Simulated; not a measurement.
# La2Se4V2O2, r2SCAN: a self-consistent calculation at fixed positions

Program: an electronic-structure code (development build), plane waves with its own PAW datasets. The cell is a slab in vacuum. It was generated, and needn't be a real material.

## Input

Lengths are in Å, energies in eV and positions fractional. Keys for the starting density, mixing and convergence are left out.

```yaml
crystal:
  lattice:
    - [3.804097, 0.0, 0.0]
    - [-0.066377, -8.408688, 0.0]
    - [0.0, 0.0, 21.62524778]
  atoms:
    - { symbol: La, position: [0.133547, 0.816595, 0.43391075] }
    - { symbol: La, position: [0.591185, 0.232463, 0.45654055] }
    - { symbol: Se, position: [0.536684, 0.808261, 0.55480304] }
    - { symbol: Se, position: [0.53114, 0.213451, 0.60694092] }
    - { symbol: Se, position: [0.54928, 0.536124, 0.39305908] }
    - { symbol: Se, position: [0.087502, 0.452906, 0.50523044] }
    - { symbol: V, position: [0.087873, 0.999379, 0.58306638], spin: 2.0 }
    - { symbol: V, position: [0.548814, 0.489256, 0.58178977], spin: 2.0 }
    - { symbol: O, position: [0.593381, 0.95804, 0.39930542] }
    - { symbol: O, position: [0.036766, 0.068027, 0.49284543] }
kpoints:
  mp_grid: { grid: [5, 2, 1], shift: [0.5, 0.5, 0.0] }
magnetization:
  spin_polarized: true
scf:
  occupations: { method: fermi_dirac }
hamiltonian:
  pseudopotentials: { kind: paw }
  xc: r2scan
efield:
  axis: 3
  dipole_correction: true
  amplitude: -0.11
basis:
  ecutwfc: 500
```

## Result

- Free energy: -41423.9527 eV per cell, -4142.3953 eV per atom (its zero depends on the PAW datasets)
- Energy extrapolated to zero smearing: -41423.8747 eV per cell
- Valence electrons: 124
- k-points at the start of the run: 5
- Spin: collinear
- Total spin moment of the cell: about 4.3 μB

Electrons near each atom are the smooth valence density's integral over a sphere (radii in Å: La 1.40, Se 1.40, V 1.40, O 0.95). The spheres may overlap, only waves up to 11 Å⁻¹ are summed, and the values aren't ionic charges. The spin moments are the program's own, from other spheres that don't overlap.

| Atom | Electrons | Spin moment, μB |
|---|---|---|
| La 1 | 8.23 | 0.00 |
| La 2 | 8.23 | 0.00 |
| Se 3 | 15.18 | -0.07 |
| Se 4 | 15.17 | -0.10 |
| Se 5 | 15.00 | -0.27 |
| Se 6 | 15.25 | -0.16 |
| V 7 | 11.99 | 1.75 |
| V 8 | 11.97 | 2.19 |
| O 9 | 5.63 | -0.02 |
| O 10 | 5.69 | -0.03 |

Long-wave Fourier components of the smooth valence density, as its integral over the cell times exp(-iG·r), in electrons:

| h k l | d, Å | Re | Im |
|---|---|---|---|
| 0 0 1 | 21.625 | -109 | 7.53 |
| 0 0 2 | 10.813 | 69.9 | -13.5 |
| 0 1 0 | 8.409 | -4.49 | -4.06 |
| 0 1 1 | 7.837 | 12.7 | 10.3 |
| 0 1 -1 | 7.837 | -4.99 | -4.47 |
| 0 0 3 | 7.208 | -22.9 | 16.7 |
| 0 1 2 | 6.638 | -14.6 | -11.3 |
| 0 1 -2 | 6.638 | 9.56 | 10.5 |
| 0 1 3 | 5.473 | 9.03 | 7.44 |
| 0 1 -3 | 5.473 | -5.60 | -10.4 |
| 0 0 4 | 5.406 | -15.3 | -16.5 |
| 0 1 4 | 4.548 | 1.02 | -1.85 |
| 0 1 -4 | 4.548 | -5.97 | 3.39 |
| 0 0 5 | 4.325 | 33.8 | 13.0 |

This state isn't known to be the ground state.
